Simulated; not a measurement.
# Mo6NaSe8, r2SCAN: a self-consistent calculation at fixed positions

Program: an electronic-structure code (development build), plane waves with its own PAW datasets. The cell is strained, with displaced atoms. It was generated, and needn't be a real material.

## Input

Lengths are in Å, energies in eV and positions fractional. Keys for the starting density, mixing and convergence are left out.

```yaml
crystal:
  lattice:
    - [4.732671, 2.662203, 3.909652]
    - [-4.710619, 2.731666, 3.833479]
    - [0.071183, -5.45462, 3.914549]
  atoms:
    - { symbol: Mo, position: [0.413468, 0.560998, 0.236828] }
    - { symbol: Mo, position: [0.233841, 0.415239, 0.550858] }
    - { symbol: Mo, position: [0.553268, 0.248442, 0.410644] }
    - { symbol: Mo, position: [0.592271, 0.435386, 0.788072] }
    - { symbol: Mo, position: [0.776578, 0.594083, 0.404342] }
    - { symbol: Mo, position: [0.441459, 0.773924, 0.591751] }
    - { symbol: Na, position: [0.008583, 0.993113, 0.991023] }
    - { symbol: Se, position: [0.756732, 0.375718, 0.116709] }
    - { symbol: Se, position: [0.125947, 0.751646, 0.38003] }
    - { symbol: Se, position: [0.38274, 0.120646, 0.747454] }
    - { symbol: Se, position: [0.236134, 0.623092, 0.895195] }
    - { symbol: Se, position: [0.891535, 0.229341, 0.626661] }
    - { symbol: Se, position: [0.613538, 0.889489, 0.225693] }
    - { symbol: Se, position: [0.2195, 0.260537, 0.218665] }
    - { symbol: Se, position: [0.740961, 0.759827, 0.766887] }
kpoints:
  mp_grid: { grid: [3, 3, 3], shift: [0.0, 0.0, 0.0] }
magnetization:
  spin_polarized: false
scf:
  occupations: { method: tetrahedron }
  lower_state_search: "off"
hamiltonian:
  pseudopotentials: { kind: paw }
  xc: r2scan
basis:
  ecutwfc: 500
```

## Result

- Free energy: -75127.7760 eV per cell, -5008.5184 eV per atom (its zero depends on the PAW datasets)
- Valence electrons: 221
- k-points at the start of the run: 14
- Spin: not polarised

Electrons near each atom are the smooth valence density's integral over a sphere (radii in Å: Mo 1.40, Na 1.40, Se 1.40). The spheres may overlap, only waves up to 11 Å⁻¹ are summed, and the values aren't ionic charges.

| Atom | Electrons |
|---|---|
| Mo 1 | 13.08 |
| Mo 2 | 12.91 |
| Mo 3 | 12.88 |
| Mo 4 | 12.77 |
| Mo 5 | 12.77 |
| Mo 6 | 12.86 |
| Na 7 | 8.28 |
| Se 8 | 15.35 |
| Se 9 | 15.31 |
| Se 10 | 15.26 |
| Se 11 | 15.15 |
| Se 12 | 15.10 |
| Se 13 | 15.19 |
| Se 14 | 15.35 |
| Se 15 | 15.39 |

Long-wave Fourier components of the smooth valence density, as its integral over the cell times exp(-iG·r), in electrons:

| h k l | d, Å | Re | Im |
|---|---|---|---|
| 0 0 1 | 6.712 | -22.3 | -2.81 |
| 1 0 0 | 6.689 | -28.6 | -1.75 |
| 0 1 0 | 6.659 | -30.1 | -0.08 |
| 1 0 1 | 4.798 | 3.65 | 1.30 |
| 0 1 -1 | 4.739 | 5.11 | -6.38 |
| 1 -1 0 | 4.721 | 6.77 | 4.56 |
| 1 1 0 | 4.718 | 4.25 | -0.20 |
| 0 1 1 | 4.715 | 4.14 | 6.97 |
| 1 0 -1 | 4.680 | 7.48 | 4.57 |
| 1 -1 1 | 3.901 | 8.75 | 0.69 |
| 1 1 1 | 3.885 | 15.7 | -0.89 |
| 1 1 -1 | 3.835 | 5.49 | -2.28 |
| 1 -1 -1 | 3.823 | 7.93 | -1.50 |
| 0 0 2 | 3.356 | -32.3 | -0.02 |

This state isn't known to be the ground state.
